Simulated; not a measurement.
# Zn2S2, r2SCAN: a self-consistent calculation at fixed positions

Program: an electronic-structure code (development build), plane waves with its own PAW datasets. The cell matches entry 9013412 of the Crystallography Open Database, at 0.996 times its volume per atom.

## Input

Lengths are in Å, energies in eV and positions fractional. Keys for the starting density, mixing and convergence are left out.

```yaml
crystal:
  lattice:
    - [3.81243809, 0.0, 0.0]
    - [-1.90621905, 3.30166325, 0.0]
    - [0.0, 0.0, 6.25088069]
  atoms:
    - { symbol: Zn, position: [0.33333, 0.66667, 0.0] }
    - { symbol: Zn, position: [0.66666, 0.33333, 0.5] }
    - { symbol: S, position: [0.33333, 0.66667, 0.375] }
    - { symbol: S, position: [0.66666, 0.33333, 0.875] }
kpoints:
  mp_grid: { grid: [5, 5, 3], shift: [0.0, 0.0, 0.0] }
magnetization:
  spin_polarized: false
scf:
  occupations: { method: tetrahedron }
  lower_state_search: "off"
hamiltonian:
  pseudopotentials: { kind: paw }
  xc: r2scan
basis:
  ecutwfc: 500
```

## Result

- Free energy: -8466.8779 eV per cell, -2116.7195 eV per atom (its zero depends on the PAW datasets)
- Valence electrons: 36
- k-points at the start of the run: 10
- Spin: not polarised

Electrons near each atom are the smooth valence density's integral over a sphere (radii in Å: Zn 1.40, S 1.32). The spheres may overlap, only waves up to 11 Å⁻¹ are summed, and the values aren't ionic charges.

| Atom | Electrons |
|---|---|
| Zn 1 | 11.45 |
| Zn 2 | 11.45 |
| S 3 | 5.47 |
| S 4 | 5.47 |

Long-wave Fourier components of the smooth valence density, as its integral over the cell times exp(-iG·r), in electrons:

| h k l | d, Å | Re | Im |
|---|---|---|---|
| 1 -1 0 | 3.302 | -11.9 | 0.00 |
| 0 1 0 | 3.302 | -11.9 | 0.00 |
| 1 0 0 | 3.302 | -11.9 | 0.00 |
| 0 0 2 | 3.125 | 17.2 | 5.71 |
| 0 1 1 | 2.919 | 3.10 | 11.3 |
| 0 1 -1 | 2.919 | -3.10 | 11.3 |
| 1 0 1 | 2.919 | -3.10 | -11.3 |
| 1 0 -1 | 2.919 | 3.10 | -11.3 |
| 1 -1 1 | 2.919 | 3.10 | 11.3 |
| 1 -1 -1 | 2.919 | -3.10 | 11.3 |
| 0 1 2 | 2.270 | -7.09 | -1.32 |
| 0 1 -2 | 2.270 | -7.09 | 1.32 |
| 1 0 2 | 2.270 | -7.09 | -1.32 |
| 1 0 -2 | 2.270 | -7.09 | 1.32 |

This state isn't known to be the ground state.
